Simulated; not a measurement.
# Ca2B4Rh4, PBE: a self-consistent calculation at fixed positions

Program: an electronic-structure code (development build), plane waves with its own PAW datasets. The cell is disordered. It was generated, and needn't be a real material.

## Input

Lengths are in Å, energies in eV and positions fractional. Keys for the starting density, mixing and convergence are left out.

```yaml
crystal:
  lattice:
    - [5.003695, -0.768264, -0.483744]
    - [0.536796, 6.334288, -0.033441]
    - [-0.971467, -0.207019, 5.153122]
  atoms:
    - { symbol: Ca, position: [0.619087, 0.271299, 0.091954] }
    - { symbol: Ca, position: [0.847428, 0.690511, 0.428645] }
    - { symbol: B, position: [0.47879, 0.900699, 0.178614] }
    - { symbol: B, position: [0.80649, 0.526123, 0.833064] }
    - { symbol: B, position: [0.305218, 0.537923, 0.588338] }
    - { symbol: B, position: [0.533776, 0.70297, 0.905922] }
    - { symbol: Rh, position: [0.074293, 0.025858, 0.191734] }
    - { symbol: Rh, position: [0.500948, 0.219483, 0.557072] }
    - { symbol: Rh, position: [0.057052, 0.257825, 0.730073] }
    - { symbol: Rh, position: [0.232595, 0.573079, 0.136792] }
kpoints:
  mp_grid: { grid: [4, 3, 4], shift: [0.0, 0.5, 0.5] }
magnetization:
  spin_polarized: false
scf:
  occupations: { method: fermi_dirac }
  lower_state_search: "off"
hamiltonian:
  pseudopotentials: { kind: paw }
  xc: pbe
basis:
  ecutwfc: 420
```

## Result

- Free energy: -29864.3740 eV per cell, -2986.4374 eV per atom (its zero depends on the PAW datasets)
- Energy extrapolated to zero smearing: -29864.2430 eV per cell
- Valence electrons: 100
- k-points at the start of the run: 24
- Spin: not polarised

Electrons near each atom are the smooth valence density's integral over a sphere (radii in Å: Ca 1.40, B 1.15, Rh 1.40). The spheres may overlap, only waves up to 11 Å⁻¹ are summed, and the values aren't ionic charges.

| Atom | Electrons |
|---|---|
| Ca 1 | 8.79 |
| Ca 2 | 8.65 |
| B 3 | 2.56 |
| B 4 | 2.61 |
| B 5 | 2.53 |
| B 6 | 2.62 |
| Rh 7 | 16.04 |
| Rh 8 | 16.20 |
| Rh 9 | 16.12 |
| Rh 10 | 16.23 |

Long-wave Fourier components of the smooth valence density, as its integral over the cell times exp(-iG·r), in electrons:

| h k l | d, Å | Re | Im |
|---|---|---|---|
| 0 1 0 | 6.322 | -4.27 | -21.5 |
| 0 0 1 | 5.037 | 0.88 | -10.3 |
| 1 0 0 | 4.879 | 7.62 | -13.6 |
| 1 0 -1 | 4.114 | 13.3 | -6.07 |
| 0 1 -1 | 4.106 | -21.4 | 12.6 |
| 1 -1 0 | 4.035 | 5.66 | -2.22 |
| 0 1 1 | 3.792 | 14.9 | 1.16 |
| 1 1 0 | 3.710 | 4.74 | 7.88 |
| 1 -1 -1 | 3.459 | 2.79 | 15.5 |
| 1 1 -1 | 3.438 | 4.74 | 10.1 |
| 0 2 0 | 3.161 | -12.3 | -18.4 |
| 1 0 1 | 3.104 | -0.08 | -9.66 |
| 1 -1 1 | 2.910 | -10.7 | 11.6 |
| 0 2 -1 | 2.781 | 23.1 | 23.0 |

This state isn't known to be the ground state.
